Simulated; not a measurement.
# CdTm, a composed functional: a self-consistent calculation at fixed positions

Program: an electronic-structure code (development build), plane waves with its own PAW datasets. The cell is a known structure type with other elements put in, at an estimated volume. It was generated, and needn't be a real material.

## Input

Lengths are in Å, energies in eV and positions fractional. Keys for the starting density, mixing and convergence are left out.

```yaml
crystal:
  lattice:
    - [3.695388, 0.0, 0.0]
    - [0.0, 3.695388, 0.0]
    - [0.0, 0.0, 3.695388]
  atoms:
    - { symbol: Cd, position: [0.0, 0.0, 0.0] }
    - { symbol: Tm, position: [0.5, 0.5, 0.5] }
kpoints:
  mp_grid: { grid: [3, 3, 3], shift: [0, 0, 0] }
magnetization:
  spin_polarized: false
scf:
  occupations: { method: fermi_dirac, width: 0.1044 }
hamiltonian:
  pseudopotentials: { kind: paw }
  xc: { exchange: pbe, correlation: pbe, exx: { coeff: 0.386 } }
basis:
  ecutwfc: 420
```

## Result

The hybrid ran on the mesh above. Its free energy and density were then corrected to a 5×5×5 mesh, by adding the change that a PBE run showed between the two meshes.

- Free energy: -21165.2142 eV per cell, -10582.6071 eV per atom (its zero depends on the PAW datasets)
- Valence electrons: 43
- Spin: not polarised

Electrons near each atom are the smooth valence density's integral over a sphere (radii in Å: Cd 1.40, Tm 1.40). The spheres may overlap, only waves up to 11 Å⁻¹ are summed, and the values aren't ionic charges.

| Atom | Electrons |
|---|---|
| Cd 1 | 18.83 |
| Tm 2 | 20.56 |

Long-wave Fourier components of the smooth valence density, as its integral over the cell times exp(-iG·r), in electrons:

| h k l | d, Å | Re | Im |
|---|---|---|---|
| 0 0 1 | 3.695 | -1.99 | 0.00 |
| 0 1 0 | 3.695 | -1.99 | 0.00 |
| 1 0 0 | 3.695 | -2.00 | 0.00 |
| 0 1 1 | 2.613 | 26.4 | 0.00 |
| 0 1 -1 | 2.613 | 26.3 | 0.00 |
| 1 0 1 | 2.613 | 26.3 | 0.00 |
| 1 0 -1 | 2.613 | 26.3 | 0.00 |
| 1 1 0 | 2.613 | 26.3 | 0.00 |
| 1 -1 0 | 2.613 | 26.3 | 0.00 |
| 1 1 1 | 2.134 | -2.40 | 0.00 |
| 1 1 -1 | 2.134 | -2.44 | 0.00 |
| 1 -1 1 | 2.134 | -2.40 | 0.00 |
| 1 -1 -1 | 2.134 | -2.41 | 0.00 |
| 0 0 2 | 1.848 | 18.9 | 0.00 |

A later search on this cell and these settings reached a state 310 meV per atom lower, so the state above isn't the ground state.
